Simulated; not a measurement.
# C2PF5, a composed functional: a self-consistent calculation at fixed positions

Program: an electronic-structure code (development build), plane waves with its own PAW datasets. The system is an isolated atom, molecule or cluster in a periodic box.

## Input

Lengths are in Å, energies in eV and positions fractional. Keys for the starting density, mixing and convergence are left out.

```yaml
crystal:
  lattice:
    - [11.164698, 0.0, 0.0]
    - [0.0, 12.570647, 0.0]
    - [0.0, 0.0, 11.04413]
  atoms:
    - { symbol: C, position: [0.535847511, 0.375808845, 0.538626391], spin: 0.08 }
    - { symbol: P, position: [0.563750332, 0.516765982, 0.479763204], spin: 0.0 }
    - { symbol: C, position: [0.454431216, 0.576895574, 0.414681149], spin: -0.08 }
    - { symbol: F, position: [0.465402982, 0.387682463, 0.630303545], spin: 0.0 }
    - { symbol: F, position: [0.647553358, 0.339581671, 0.575755979], spin: 0.0 }
    - { symbol: F, position: [0.487329441, 0.326109924, 0.455260904], spin: 0.0 }
    - { symbol: F, position: [0.468722509, 0.673890076, 0.369696455], spin: 0.0 }
    - { symbol: F, position: [0.352446642, 0.53649719, 0.417644757], spin: 0.0 }
kpoints:
  mp_grid: { grid: [1, 1, 1], shift: [0.0, 0.0, 0.0] }
magnetization:
  spin_polarized: true
scf:
  occupations: { method: gaussian, width: 0.124 }
  lower_state_search: "off"
hamiltonian:
  pseudopotentials: { kind: paw }
  xc: { exchange: { b88: 0.21, rpbe: 0.79 }, correlation: lda }
basis:
  ecutwfc: 420
total_charge: 1
```

## Result

- Free energy: -5373.2676 eV per cell, -671.6585 eV per atom (its zero depends on the PAW datasets)
- Valence electrons: 47
- Spin: collinear
- Total spin moment of the cell: about -1.0 μB

Electrons near each atom are the smooth valence density's integral over a sphere (radii in Å: C 1.06, P 1.39, F 0.96). The spheres may overlap, only waves up to 11 Å⁻¹ are summed, and the values aren't ionic charges. The spin moments are the program's own, from other spheres that don't overlap.

| Atom | Electrons | Spin moment, μB |
|---|---|---|
| C 1 | 6.08 | -0.02 |
| P 2 | 5.08 | -0.13 |
| C 3 | 5.59 | -0.03 |
| F 4 | 6.89 | -0.05 |
| F 5 | 6.78 | 0.00 |
| F 6 | 6.97 | -0.01 |
| F 7 | 6.80 | -0.03 |
| F 8 | 6.91 | -0.04 |

Long-wave Fourier components of the smooth valence density, as its integral over the cell times exp(-iG·r), in electrons:

| h k l | d, Å | Re | Im |
|---|---|---|---|
| 0 1 0 | 12.571 | -32.0 | -9.15 |
| 1 0 0 | 11.165 | -39.3 | -1.80 |
| 0 0 1 | 11.044 | -38.7 | -3.57 |
| 1 1 0 | 8.348 | 32.6 | 10.3 |
| 1 -1 0 | 8.348 | 19.9 | -4.29 |
| 0 1 1 | 8.297 | 37.2 | 11.3 |
| 0 1 -1 | 8.297 | 15.8 | 6.55 |
| 1 0 1 | 7.852 | 26.5 | 4.07 |
| 1 0 -1 | 7.852 | 37.8 | -2.56 |
| 1 1 1 | 6.659 | -32.0 | -11.0 |
| 1 1 -1 | 6.659 | -22.0 | -7.69 |
| 1 -1 1 | 6.659 | -3.35 | 3.57 |
| 1 -1 -1 | 6.659 | -29.0 | 6.91 |
| 0 2 0 | 6.285 | 2.03 | 9.32 |

This state isn't known to be the ground state.
